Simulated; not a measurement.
# O6LaSr2Re, r2SCAN: a self-consistent calculation at fixed positions

Program: an electronic-structure code (development build), plane waves with its own PAW datasets. The cell is a known structure type with other elements put in, at an estimated volume. It was generated, and needn't be a real material.

## Input

Lengths are in Å, energies in eV and positions fractional. Keys for the starting density, mixing and convergence are left out.

```yaml
crystal:
  lattice:
    - [0.0, 4.179757, 4.179757]
    - [4.179757, 0.0, 4.179757]
    - [4.179757, 4.179757, 0.0]
  atoms:
    - { symbol: O, position: [0.75, 0.25, 0.25] }
    - { symbol: O, position: [0.25, 0.75, 0.25] }
    - { symbol: O, position: [0.25, 0.75, 0.75] }
    - { symbol: O, position: [0.75, 0.25, 0.75] }
    - { symbol: O, position: [0.25, 0.25, 0.75] }
    - { symbol: O, position: [0.75, 0.75, 0.25] }
    - { symbol: La, position: [0.5, 0.5, 0.5] }
    - { symbol: Sr, position: [0.25, 0.25, 0.25] }
    - { symbol: Sr, position: [0.75, 0.75, 0.75] }
    - { symbol: Re, position: [0.0, 0.0, 0.0] }
kpoints:
  mp_grid: { grid: [4, 4, 4], shift: [0.0, 0.0, 0.0] }
magnetization:
  spin_polarized: false
scf:
  occupations: { method: fermi_dirac, width: 0.0226 }
  lower_state_search: "off"
hamiltonian:
  pseudopotentials: { kind: paw }
  xc: r2scan
basis:
  ecutwfc: 500
```

## Result

- Free energy: -27674.0128 eV per cell, -2767.4013 eV per atom (its zero depends on the PAW datasets)
- Energy extrapolated to zero smearing: -27674.0075 eV per cell
- Valence electrons: 82
- k-points at the start of the run: 8
- Spin: not polarised

Electrons near each atom are the smooth valence density's integral over a sphere (radii in Å: O 0.95, La 1.40, Sr 1.40, Re 1.40). The spheres may overlap, only waves up to 11 Å⁻¹ are summed, and the values aren't ionic charges.

| Atom | Electrons |
|---|---|
| O 1 | 5.74 |
| O 2 | 5.74 |
| O 3 | 5.74 |
| O 4 | 5.74 |
| O 5 | 5.74 |
| O 6 | 5.74 |
| La 7 | 9.26 |
| Sr 8 | 7.93 |
| Sr 9 | 7.93 |
| Re 10 | 13.60 |

Long-wave Fourier components of the smooth valence density, as its integral over the cell times exp(-iG·r), in electrons:

| h k l | d, Å | Re | Im |
|---|---|---|---|
| 0 0 1 | 4.826 | 4.10 | 0.00 |
| 0 1 0 | 4.826 | 4.10 | 0.00 |
| 1 0 0 | 4.826 | 4.10 | 0.00 |
| 1 1 1 | 4.826 | 4.10 | 0.00 |
| 0 1 1 | 4.180 | 15.0 | 0.00 |
| 1 0 1 | 4.180 | 15.0 | 0.00 |
| 1 1 0 | 4.180 | 15.0 | 0.00 |
| 0 1 -1 | 2.955 | 12.0 | 0.00 |
| 1 0 -1 | 2.955 | 12.0 | 0.00 |
| 1 1 2 | 2.955 | 12.0 | 0.00 |
| 1 -1 0 | 2.955 | 12.0 | 0.00 |
| 1 2 1 | 2.955 | 12.0 | 0.00 |
| 2 1 1 | 2.955 | 12.0 | 0.00 |
| 0 1 2 | 2.521 | 3.60 | 0.00 |

This state isn't known to be the ground state.
